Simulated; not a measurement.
# H3AlIr, a composed functional +U: a self-consistent calculation at fixed positions

Program: an electronic-structure code (development build), plane waves with its own PAW datasets. The cell is a known structure type with other elements put in, then strained and with its atoms displaced. It was generated, and needn't be a real material.

## Input

Lengths are in Å, energies in eV and positions fractional. Keys for the starting density, mixing and convergence are left out.

```yaml
crystal:
  lattice:
    - [3.43058, 0.008522, -0.016687]
    - [0.008522, 3.46216, 0.048881]
    - [-0.016687, 0.048881, 3.400119]
  atoms:
    - { symbol: H, position: [0.502003, 0.007474, 0.004212] }
    - { symbol: H, position: [0.014353, 0.498116, 0.003125] }
    - { symbol: H, position: [0.005661, 0.008176, 0.503664] }
    - { symbol: Al, position: [0.490325, 0.495796, 0.485101] }
    - { symbol: Ir, position: [0.970637, 0.000471, 0.973894] }
kpoints:
  mp_grid: { grid: [5, 5, 5], shift: [0.5, 0.5, 0.0] }
magnetization:
  spin_polarized: false
scf:
  occupations: { method: fermi_dirac }
  lower_state_search: "off"
hamiltonian:
  pseudopotentials: { kind: paw }
  xc: { exchange: r2scan, correlation: pbesol }
  hubbard: { projectors: atomic, sites: [{ species: Ir, l: d, u_eff: 1.0 }] }
basis:
  ecutwfc: 500
```

## Result

- Free energy: -12550.5849 eV per cell, -2510.1170 eV per atom (its zero depends on the PAW datasets)
- Energy extrapolated to zero smearing: -12550.5662 eV per cell
- Valence electrons: 23
- k-points at the start of the run: 63
- Spin: not polarised

Electrons near each atom are the smooth valence density's integral over a sphere (radii in Å: H 0.66, Al 1.40, Ir 1.40). The spheres may overlap, only waves up to 11 Å⁻¹ are summed, and the values aren't ionic charges.

| Atom | Electrons |
|---|---|
| H 1 | 0.78 |
| H 2 | 0.74 |
| H 3 | 0.79 |
| Al 4 | 1.85 |
| Ir 5 | 16.64 |

Eigenvalues of the Hubbard occupation matrices (for one spin):

- Ir 5 5d: 0.87 0.87 0.93 0.93 0.93

Long-wave Fourier components of the smooth valence density, as its integral over the cell times exp(-iG·r), in electrons:

| h k l | d, Å | Re | Im |
|---|---|---|---|
| 0 1 0 | 3.461 | 11.3 | -0.13 |
| 1 0 0 | 3.430 | 11.1 | 1.98 |
| 0 0 1 | 3.399 | 11.1 | 1.78 |
| 0 1 1 | 2.460 | 7.39 | 1.31 |
| 1 1 0 | 2.443 | 7.29 | 1.48 |
| 1 -1 0 | 2.430 | 7.21 | 1.55 |
| 1 0 -1 | 2.426 | 7.33 | 0.12 |
| 1 0 1 | 2.403 | 6.70 | 2.67 |
| 0 1 -1 | 2.391 | 7.01 | -1.32 |
| 1 -1 -1 | 2.003 | 4.52 | 0.12 |
| 1 1 1 | 1.996 | 4.16 | 2.12 |
| 1 1 -1 | 1.971 | 4.43 | 0.16 |
| 1 -1 1 | 1.952 | 4.02 | 2.00 |
| 0 2 0 | 1.730 | 5.00 | -0.10 |

This state isn't known to be the ground state.
